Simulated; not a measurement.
# NiMn3N, PBE +U: a self-consistent calculation at fixed positions

Program: an electronic-structure code (development build), plane waves with its own PAW datasets. The cell is strained, with displaced atoms. It was generated, and needn't be a real material.

## Input

Lengths are in Å, energies in eV and positions fractional. Keys for the starting density, mixing and convergence are left out.

```yaml
crystal:
  lattice:
    - [3.630028, -0.019227, 0.076473]
    - [-0.019227, 3.789913, 0.006103]
    - [0.076473, 0.006103, 3.807727]
  atoms:
    - { symbol: Ni, position: [0.025861, 0.040805, 0.001457], spin: 2.0 }
    - { symbol: Mn, position: [0.022956, 0.502197, 0.508425], spin: 4.5 }
    - { symbol: Mn, position: [0.513173, 0.010303, 0.521846], spin: -4.5 }
    - { symbol: Mn, position: [0.513012, 0.520174, 0.994986], spin: -4.5 }
    - { symbol: "N", position: [0.495538, 0.472974, 0.487158] }
kpoints:
  mp_grid: { grid: [5, 5, 5], shift: [0.5, 0.5, 0.5] }
magnetization:
  spin_polarized: true
scf:
  occupations: { method: fermi_dirac, width: 0.0441 }
hamiltonian:
  pseudopotentials: { kind: paw }
  xc: pbe
  hubbard:
    projectors: all-electron-ortho-atomic
    sites:
      - { species: Mn, l: d, u_eff: 3.49 }
      - { species: Ni, l: d, u_eff: 4.45 }
basis:
  ecutwfc: 420
```

## Result

- Free energy: -17911.7490 eV per cell, -3582.3498 eV per atom (its zero depends on the PAW datasets)
- Energy extrapolated to zero smearing: -17911.7459 eV per cell
- Valence electrons: 68
- k-points at the start of the run: 63
- Spin: collinear
- Total spin moment of the cell: about -4.0 μB

Electrons near each atom are the smooth valence density's integral over a sphere (radii in Å: Ni 1.38, Mn 1.40, N 1.02). The spheres may overlap, only waves up to 11 Å⁻¹ are summed, and the values aren't ionic charges. The spin moments are the program's own, from other spheres that don't overlap.

| Atom | Electrons | Spin moment, μB |
|---|---|---|
| Ni 1 | 17.96 | -0.18 |
| Mn 2 | 15.59 | 2.82 |
| Mn 3 | 15.32 | -2.98 |
| Mn 4 | 15.16 | -3.17 |
| N 5 | 5.57 | 0.04 |

Long-wave Fourier components of the smooth valence density, as the integral over the cell of the density times exp(-iG·r), in electrons:

| h k l | d, Å | Re | Im |
|---|---|---|---|
| 0 0 1 | 3.805 | -0.37 | 2.15 |
| 0 1 0 | 3.790 | -0.85 | -3.63 |
| 1 0 0 | 3.628 | -0.65 | -2.30 |
| 0 1 1 | 2.690 | 6.08 | -0.38 |
| 1 0 1 | 2.681 | 6.15 | -1.58 |
| 0 1 -1 | 2.680 | 6.13 | -1.69 |
| 1 -1 0 | 2.634 | 6.30 | 2.59 |
| 1 1 0 | 2.607 | 5.14 | -3.62 |
| 1 0 -1 | 2.573 | 6.17 | 0.33 |
| 1 -1 1 | 2.194 | 33.1 | -1.02 |
| 1 1 1 | 2.183 | 31.7 | -10.8 |
| 1 -1 -1 | 2.139 | 32.6 | 2.11 |
| 1 1 -1 | 2.119 | 31.3 | -7.48 |
| 0 0 2 | 1.903 | 33.1 | -2.09 |

This state isn't known to be the ground state.
